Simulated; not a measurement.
# Cu2Li4Sb2, PBE: a self-consistent calculation at fixed positions

Program: an electronic-structure code (development build), plane waves with its own PAW datasets. The cell is a known structure type with other elements put in, at an estimated volume. It was generated, and needn't be a real material.

## Input

Lengths are in Å, energies in eV and positions fractional. Keys for the starting density, mixing and convergence are left out.

```yaml
crystal:
  lattice:
    - [3.15406587, 6.30813175, 3.15406587]
    - [3.15406587, 0.0, 3.15406587]
    - [-3.15406587, 0.0, 3.15406587]
  atoms:
    - { symbol: Cu, position: [0.25, 0.75, 0.5], spin: 1.0 }
    - { symbol: Cu, position: [0.75, 0.75, 0.0], spin: 1.0 }
    - { symbol: Li, position: [0.0, 0.5, 0.5] }
    - { symbol: Li, position: [0.5, 0.5, 0.0] }
    - { symbol: Sb, position: [0.0, 0.0, 0.0] }
    - { symbol: Sb, position: [0.5, 0.0, 0.5] }
    - { symbol: Li, position: [0.25, 0.25, 0.0] }
    - { symbol: Li, position: [0.75, 0.25, 0.5] }
kpoints:
  mp_grid: { grid: [3, 5, 4], shift: [0.5, 0.0, 0.0] }
magnetization:
  spin_polarized: true
scf:
  occupations: { method: methfessel_paxton, width: 0.0235 }
hamiltonian:
  pseudopotentials: { kind: paw }
  xc: pbe
basis:
  ecutwfc: 420
```

## Result

- Free energy: -27041.4432 eV per cell, -3380.1804 eV per atom (its zero depends on the PAW datasets)
- Energy extrapolated to zero smearing: -27041.4432 eV per cell
- Valence electrons: 80
- k-points at the start of the run: 24
- Spin: collinear, with every site's spin moment under 0.01 μB

Electrons near each atom are the smooth valence density's integral over a sphere (radii in Å: Cu 1.40, Li 1.40, Sb 1.40). The spheres may overlap, only waves up to 11 Å⁻¹ are summed, and the values aren't ionic charges.

| Atom | Electrons |
|---|---|
| Cu 1 | 18.50 |
| Cu 2 | 18.50 |
| Li 3 | 2.73 |
| Li 4 | 2.73 |
| Sb 5 | 13.28 |
| Sb 6 | 13.28 |
| Li 7 | 2.96 |
| Li 8 | 2.96 |

Long-wave Fourier components of the smooth valence density, as its integral over the cell times exp(-iG·r), in electrons:

| h k l | d, Å | Re | Im |
|---|---|---|---|
| 0 1 0 | 3.642 | 16.5 | 27.4 |
| 1 0 1 | 3.642 | 16.5 | 27.4 |
| 1 0 -1 | 3.642 | 16.5 | 27.4 |
| 2 1 0 | 3.642 | 16.5 | -27.4 |
| 2 0 0 | 3.154 | -11.3 | 0.00 |
| 1 1 1 | 3.154 | -11.3 | 0.00 |
| 1 1 -1 | 3.154 | -11.3 | 0.00 |
| 1 -1 1 | 2.230 | 44.0 | 0.00 |
| 1 -1 -1 | 2.230 | 44.0 | 0.00 |
| 3 1 1 | 2.230 | 44.0 | 0.00 |
| 3 1 -1 | 2.230 | 44.0 | 0.00 |
| 0 0 2 | 2.230 | 44.0 | 0.00 |
| 2 2 0 | 2.230 | 44.0 | 0.00 |
| 2 -1 0 | 1.902 | 8.01 | 18.9 |

This state isn't known to be the ground state.
